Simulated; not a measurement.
# Ho2O2Te2, PBE: a self-consistent calculation at fixed positions

Program: an electronic-structure code (development build), plane waves with its own PAW datasets. The cell is a known structure type with other elements put in, then strained and with its atoms displaced. It was generated, and needn't be a real material.

## Input

Lengths are in Å, energies in eV and positions fractional. Keys for the starting density, mixing and convergence are left out.

```yaml
crystal:
  lattice:
    - [4.027423, 0.025912, -0.011416]
    - [0.025912, 4.039515, 0.04816]
    - [-0.020927, 0.088285, 7.48777]
  atoms:
    - { symbol: Ho, position: [0.970248, 0.504358, 0.175522] }
    - { symbol: Ho, position: [0.470607, 0.010511, 0.815649] }
    - { symbol: O, position: [0.016833, 0.066911, 0.985457] }
    - { symbol: O, position: [0.484581, 0.53593, 0.013954] }
    - { symbol: Te, position: [0.024498, 0.485064, 0.618295] }
    - { symbol: Te, position: [0.499418, 0.985233, 0.348848] }
kpoints:
  mp_grid: { grid: [5, 5, 3], shift: [0.0, 0.0, 0.0] }
magnetization:
  spin_polarized: false
scf:
  occupations: { method: fermi_dirac }
  lower_state_search: "off"
hamiltonian:
  pseudopotentials: { kind: paw }
  xc: pbe
basis:
  ecutwfc: 420
```

## Result

- Free energy: -37734.6739 eV per cell, -6289.1123 eV per atom (its zero depends on the PAW datasets)
- Energy extrapolated to zero smearing: -37734.0580 eV per cell
- Valence electrons: 86
- k-points at the start of the run: 38
- Spin: not polarised

Electrons near each atom are the smooth valence density's integral over a sphere (radii in Å: Ho 1.40, O 0.95, Te 1.40). The spheres may overlap, only waves up to 11 Å⁻¹ are summed, and the values aren't ionic charges.

| Atom | Electrons |
|---|---|
| Ho 1 | 18.95 |
| Ho 2 | 18.91 |
| O 3 | 5.57 |
| O 4 | 5.56 |
| Te 5 | 14.09 |
| Te 6 | 14.09 |

Long-wave Fourier components of the smooth valence density, as its integral over the cell times exp(-iG·r), in electrons:

| h k l | d, Å | Re | Im |
|---|---|---|---|
| 0 0 1 | 7.486 | 8.83 | -1.51 |
| 0 1 0 | 4.038 | -0.37 | -1.60 |
| 1 0 0 | 4.027 | -0.12 | -2.85 |
| 0 0 2 | 3.743 | -12.3 | -1.60 |
| 0 1 1 | 3.590 | 3.66 | 11.2 |
| 1 0 -1 | 3.555 | -6.97 | 10.3 |
| 1 0 1 | 3.538 | 5.29 | -9.55 |
| 0 1 -1 | 3.519 | -2.47 | -13.0 |
| 1 1 0 | 2.870 | -35.8 | -6.74 |
| 1 -1 0 | 2.833 | -34.5 | -0.32 |
| 0 1 2 | 2.778 | -5.10 | 37.3 |
| 1 0 -2 | 2.750 | 2.25 | 33.7 |
| 1 0 2 | 2.734 | 6.86 | -35.0 |
| 0 1 -2 | 2.713 | -4.57 | -38.0 |

This state isn't known to be the ground state.
